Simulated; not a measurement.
# AgO, RPBE: a self-consistent calculation at fixed positions

Program: an electronic-structure code (development build), plane waves with its own PAW datasets. The cell is a known structure type with other elements put in, at an estimated volume. It was generated, and needn't be a real material.

## Input

Lengths are in Å, energies in eV and positions fractional. Keys for the starting density, mixing and convergence are left out.

```yaml
crystal:
  lattice:
    - [0.0, 2.34212, 2.34212]
    - [2.34212, 0.0, 2.34212]
    - [2.34212, 2.34212, 0.0]
  atoms:
    - { symbol: Ag, position: [0.0, 0.0, 0.0] }
    - { symbol: O, position: [0.5, 0.5, 0.5] }
kpoints:
  mp_grid: { grid: [7, 7, 7], shift: [0.0, 0.0, 0.0] }
magnetization:
  spin_polarized: false
scf:
  occupations: { method: gaussian, width: 0.2868 }
  lower_state_search: "off"
hamiltonian:
  pseudopotentials: { kind: paw }
  xc: rpbe
basis:
  ecutwfc: 420
```

## Result

- Free energy: -8165.1411 eV per cell, -4082.5706 eV per atom (its zero depends on the PAW datasets)
- Energy extrapolated to zero smearing: -8165.1001 eV per cell
- Valence electrons: 25
- k-points at the start of the run: 20
- Spin: not polarised

Electrons near each atom are the smooth valence density's integral over a sphere (radii in Å: Ag 1.40, O 0.95). The spheres may overlap, only waves up to 11 Å⁻¹ are summed, and the values aren't ionic charges.

| Atom | Electrons |
|---|---|
| Ag 1 | 17.93 |
| O 2 | 5.49 |

Long-wave Fourier components of the smooth valence density, as the integral over the cell of the density times exp(-iG·r), in electrons:

| h k l | d, Å | Re | Im |
|---|---|---|---|
| 0 0 1 | 2.704 | 7.54 | 0.00 |
| 0 1 0 | 2.704 | 7.54 | 0.00 |
| 1 0 0 | 2.704 | 7.54 | 0.00 |
| 1 1 1 | 2.704 | 7.54 | 0.00 |
| 0 1 1 | 2.342 | 13.8 | 0.00 |
| 1 0 1 | 2.342 | 13.8 | 0.00 |
| 1 1 0 | 2.342 | 13.8 | 0.00 |
| 0 1 -1 | 1.656 | 8.38 | 0.00 |
| 1 0 -1 | 1.656 | 8.38 | 0.00 |
| 1 1 2 | 1.656 | 8.38 | 0.00 |
| 1 2 1 | 1.656 | 8.38 | 0.00 |
| 1 -1 0 | 1.656 | 8.38 | 0.00 |
| 2 1 1 | 1.656 | 8.38 | 0.00 |
| 0 1 2 | 1.412 | 2.88 | 0.00 |

This state isn't known to be the ground state.
